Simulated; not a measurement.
# Se6Gd2, a composed functional: a self-consistent calculation at fixed positions

Program: an electronic-structure code (development build), plane waves with its own PAW datasets. The cell is a known structure type with other elements put in, at an estimated volume. It was generated, and needn't be a real material.

## Input

Lengths are in Å, energies in eV and positions fractional. Keys for the starting density, mixing and convergence are left out.

```yaml
crystal:
  lattice:
    - [3.384719, 5.862348, 0.0]
    - [3.384719, -5.862348, 0.0]
    - [2.255167, 0.0, -5.99977]
  atoms:
    - { symbol: Se, position: [0.21, 0.21, 0.79] }
    - { symbol: Se, position: [0.79, 0.79, 0.21] }
    - { symbol: Se, position: [0.417, 0.083, 0.25] }
    - { symbol: Se, position: [0.917, 0.583, 0.75] }
    - { symbol: Se, position: [0.583, 0.917, 0.75] }
    - { symbol: Se, position: [0.083, 0.417, 0.25] }
    - { symbol: Gd, position: [0.167, 0.833, 0.0] }
    - { symbol: Gd, position: [0.833, 0.167, 0.0] }
kpoints:
  mp_grid: { grid: [3, 3, 3], shift: [0.0, 0.0, 0.0] }
magnetization:
  spin_polarized: false
scf:
  occupations: { method: fermi_dirac }
  lower_state_search: standard
hamiltonian:
  pseudopotentials: { kind: paw }
  xc: { exchange: r2scan, correlation: pbesol }
basis:
  ecutwfc: 500
```

## Result

- Free energy: -51606.4342 eV per cell, -6450.8043 eV per atom (its zero depends on the PAW datasets)
- Energy extrapolated to zero smearing: -51606.2507 eV per cell
- Valence electrons: 132
- k-points at the start of the run: 14 (the crystal's symmetry wasn't imposed)
- Spin: not polarised

Electrons near each atom are the smooth valence density's integral over a sphere (radii in Å: Se 1.40, Gd 1.40). The spheres may overlap, only waves up to 11 Å⁻¹ are summed, and the values aren't ionic charges.

| Atom | Electrons |
|---|---|
| Se 1 | 15.06 |
| Se 2 | 15.06 |
| Se 3 | 14.90 |
| Se 4 | 14.90 |
| Se 5 | 14.90 |
| Se 6 | 14.90 |
| Gd 7 | 16.14 |
| Gd 8 | 16.14 |

Long-wave Fourier components of the smooth valence density, as its integral over the cell times exp(-iG·r), in electrons:

| h k l | d, Å | Re | Im |
|---|---|---|---|
| 0 0 1 | 6.000 | 37.6 | 0.00 |
| 1 -1 0 | 5.862 | -15.4 | 0.00 |
| 1 0 0 | 5.575 | 21.8 | 0.00 |
| 0 1 0 | 5.575 | 21.8 | 0.00 |
| 1 0 1 | 4.912 | 14.2 | 0.00 |
| 0 1 1 | 4.912 | 14.2 | 0.00 |
| 1 -1 1 | 4.193 | -6.79 | 0.00 |
| 1 -1 -1 | 4.193 | -6.78 | 0.00 |
| 0 1 -1 | 3.570 | 14.8 | 0.00 |
| 1 0 -1 | 3.570 | 14.8 | 0.00 |
| 2 -1 0 | 3.326 | -16.8 | 0.00 |
| 1 -2 0 | 3.326 | -16.8 | 0.00 |
| 1 1 1 | 3.326 | 28.4 | 0.00 |
| 1 1 0 | 3.168 | -42.7 | 0.00 |

This state isn't known to be the ground state.
